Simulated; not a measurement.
# Ba2CuHO6, r2SCAN +U: a self-consistent calculation at fixed positions

Program: an electronic-structure code (development build), plane waves with its own PAW datasets. The cell is a known structure type with other elements put in, at an estimated volume. It was generated, and needn't be a real material.

## Input

Lengths are in Å, energies in eV and positions fractional. Keys for the starting density, mixing and convergence are left out.

```yaml
crystal:
  lattice:
    - [0.0, 5.381861, 0.0]
    - [5.381861, 0.0, 0.0]
    - [2.690931, 2.690931, -4.176644]
  atoms:
    - { symbol: Ba, position: [0.75, 0.25, 0.5] }
    - { symbol: Ba, position: [0.25, 0.75, 0.5] }
    - { symbol: Cu, position: [0.0, 0.0, 0.0] }
    - { symbol: H, position: [0.5, 0.5, 0.0] }
    - { symbol: O, position: [0.238, 0.272, 0.0] }
    - { symbol: O, position: [0.272, 0.762, 0.0] }
    - { symbol: O, position: [0.762, 0.728, 0.0] }
    - { symbol: O, position: [0.728, 0.238, 0.0] }
    - { symbol: O, position: [0.28, 0.28, 0.44] }
    - { symbol: O, position: [0.72, 0.72, 0.56] }
kpoints:
  mp_grid: { grid: [4, 4, 4], shift: [0.0, 0.0, 0.0] }
magnetization:
  spin_polarized: false
scf:
  occupations: { method: tetrahedron }
  lower_state_search: "off"
hamiltonian:
  pseudopotentials: { kind: paw }
  xc: r2scan
  hubbard:
    projectors: all-electron-ortho-atomic
    sites: [{ species: Cu, l: d, u_eff: 3.79 }]
basis:
  ecutwfc: 500
```

## Result

- Free energy: -21978.5157 eV per cell, -2197.8516 eV per atom (its zero depends on the PAW datasets)
- Valence electrons: 76
- k-points at the start of the run: 14
- Spin: not polarised

Electrons near each atom are the smooth valence density's integral over a sphere (radii in Å: Ba 1.40, Cu 1.40, H 0.66, O 0.95). The spheres may overlap, only waves up to 11 Å⁻¹ are summed, and the values aren't ionic charges.

| Atom | Electrons |
|---|---|
| Ba 1 | 7.40 |
| Ba 2 | 7.40 |
| Cu 3 | 19.10 |
| H 4 | 0.33 |
| O 5 | 5.46 |
| O 6 | 5.46 |
| O 7 | 5.46 |
| O 8 | 5.46 |
| O 9 | 5.44 |
| O 10 | 5.44 |

Eigenvalues of the Hubbard occupation matrices (for one spin):

- Cu 3 3d: 0.74 0.90 0.99 0.99 0.99

Long-wave Fourier components of the smooth valence density, as its integral over the cell times exp(-iG·r), in electrons:

| h k l | d, Å | Re | Im |
|---|---|---|---|
| 0 1 0 | 4.524 | 13.2 | 0.00 |
| 1 0 0 | 4.524 | 13.2 | 0.00 |
| 0 1 1 | 4.524 | 13.2 | 0.00 |
| 1 0 1 | 4.524 | 13.2 | 0.00 |
| 0 0 1 | 4.177 | 16.7 | 0.00 |
| 1 -1 0 | 3.806 | 16.1 | 0.00 |
| 1 1 1 | 3.806 | 16.1 | 0.00 |
| 1 1 0 | 2.813 | 12.3 | 0.00 |
| 1 1 2 | 2.813 | 12.3 | 0.00 |
| 1 -1 1 | 2.813 | 12.3 | 0.00 |
| 1 -1 -1 | 2.813 | 12.3 | 0.00 |
| 0 2 1 | 2.691 | 11.7 | 0.00 |
| 2 0 1 | 2.691 | 11.7 | 0.00 |
| 0 1 -1 | 2.473 | 16.4 | 0.00 |

This state isn't known to be the ground state.
